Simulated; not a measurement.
# HScSrGa, r2SCAN: a self-consistent calculation at fixed positions

Program: an electronic-structure code (development build), plane waves with its own PAW datasets. The cell is a known structure type with other elements put in, then strained and with its atoms displaced. It was generated, and needn't be a real material.

## Input

Lengths are in Å, energies in eV and positions fractional. Keys for the starting density, mixing and convergence are left out.

```yaml
crystal:
  lattice:
    - [2.10935, 3.663036, -0.037136]
    - [-2.073653, 3.642426, -0.029202]
    - [-0.009372, -0.045243, 5.039904]
  atoms:
    - { symbol: H, position: [0.681254, 0.665341, 0.893353] }
    - { symbol: Sc, position: [0.343341, 0.342037, 0.42812] }
    - { symbol: Sr, position: [0.98222, 0.053722, 0.988311] }
    - { symbol: Ga, position: [0.680049, 0.657055, 0.57088] }
kpoints:
  mp_grid: { grid: [5, 5, 4], shift: [0.5, 0.0, 0.0] }
magnetization:
  spin_polarized: false
scf:
  occupations: { method: fermi_dirac }
  lower_state_search: "off"
hamiltonian:
  pseudopotentials: { kind: paw }
  xc: r2scan
basis:
  ecutwfc: 500
```

## Result

- Free energy: -9500.9865 eV per cell, -2375.2466 eV per atom (its zero depends on the PAW datasets)
- Energy extrapolated to zero smearing: -9500.9265 eV per cell
- Valence electrons: 35
- k-points at the start of the run: 51
- Spin: not polarised

Electrons near each atom are the smooth valence density's integral over a sphere (radii in Å: H 0.66, Sc 1.40, Sr 1.40, Ga 1.40). The spheres may overlap, only waves up to 11 Å⁻¹ are summed, and the values aren't ionic charges.

| Atom | Electrons |
|---|---|
| H 1 | 0.68 |
| Sc 2 | 9.72 |
| Sr 3 | 8.13 |
| Ga 4 | 12.57 |

Long-wave Fourier components of the smooth valence density, as its integral over the cell times exp(-iG·r), in electrons:

| h k l | d, Å | Re | Im |
|---|---|---|---|
| 0 0 1 | 5.039 | -10.3 | 2.25 |
| 1 1 0 | 3.652 | -3.02 | -3.88 |
| 1 0 0 | 3.645 | -2.99 | 4.44 |
| 0 1 0 | 3.615 | -4.60 | 1.16 |
| 1 1 -1 | 2.983 | 4.37 | 1.21 |
| 1 0 -1 | 2.971 | 17.0 | -1.78 |
| 0 1 -1 | 2.945 | 17.2 | -2.56 |
| 1 0 1 | 2.937 | 4.61 | -1.72 |
| 1 1 1 | 2.932 | 16.6 | -0.42 |
| 0 1 1 | 2.929 | 5.74 | -3.70 |
| 0 0 2 | 2.520 | 12.5 | -0.92 |
| 2 1 0 | 2.113 | 14.6 | -1.94 |
| 1 2 0 | 2.095 | 14.1 | -1.92 |
| 1 1 -2 | 2.092 | 6.51 | -3.55 |

This state isn't known to be the ground state.
